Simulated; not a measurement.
# O2Hf, PBE: a self-consistent calculation at fixed positions

Program: an electronic-structure code (development build), plane waves with its own PAW datasets. The cell is a known structure type with other elements put in, at an estimated volume. It was generated, and needn't be a real material.

## Input

Lengths are in Å, energies in eV and positions fractional. Keys for the starting density, mixing and convergence are left out.

```yaml
crystal:
  lattice:
    - [-1.781799, 1.781799, 2.234165]
    - [1.781799, -1.781799, 2.234165]
    - [1.781799, 1.781799, -2.234165]
  atoms:
    - { symbol: O, position: [0.75, 0.25, 0.5] }
    - { symbol: O, position: [0.25, 0.75, 0.5] }
    - { symbol: Hf, position: [0.0, 0.0, 0.0] }
kpoints:
  mp_grid: { grid: [6, 6, 7], shift: [0.5, 0.5, 0.5] }
magnetization:
  spin_polarized: false
scf:
  occupations: { method: fermi_dirac }
  lower_state_search: "off"
hamiltonian:
  pseudopotentials: { kind: paw }
  xc: pbe
basis:
  ecutwfc: 420
```

## Result

- Free energy: -16860.2572 eV per cell, -5620.0857 eV per atom (its zero depends on the PAW datasets)
- Energy extrapolated to zero smearing: -16860.2572 eV per cell
- Valence electrons: 38
- k-points at the start of the run: 75
- Spin: not polarised

Electrons near each atom are the smooth valence density's integral over a sphere (radii in Å: O 0.95, Hf 1.40). The spheres may overlap, only waves up to 11 Å⁻¹ are summed, and the values aren't ionic charges.

| Atom | Electrons |
|---|---|
| O 1 | 5.95 |
| O 2 | 5.95 |
| Hf 3 | 24.68 |

Long-wave Fourier components of the smooth valence density, as its integral over the cell times exp(-iG·r), in electrons:

| h k l | d, Å | Re | Im |
|---|---|---|---|
| 0 1 0 | 2.786 | 16.6 | 0.00 |
| 0 1 -1 | 2.786 | 16.6 | 0.00 |
| 1 0 0 | 2.786 | 16.6 | 0.00 |
| 1 0 -1 | 2.786 | 16.6 | 0.00 |
| 0 0 1 | 2.520 | 7.23 | 0.00 |
| 1 -1 0 | 2.520 | 7.23 | 0.00 |
| 1 1 -1 | 2.234 | 6.60 | 0.00 |
| 1 -1 1 | 1.782 | 15.7 | 0.00 |
| 1 -1 -1 | 1.782 | 15.7 | 0.00 |
| 2 0 -1 | 1.672 | 14.2 | 0.00 |
| 0 2 -1 | 1.672 | 14.2 | 0.00 |
| 1 1 0 | 1.672 | 14.2 | 0.00 |
| 1 1 -2 | 1.672 | 14.2 | 0.00 |
| 0 1 1 | 1.501 | 7.84 | 0.00 |

This state isn't known to be the ground state.
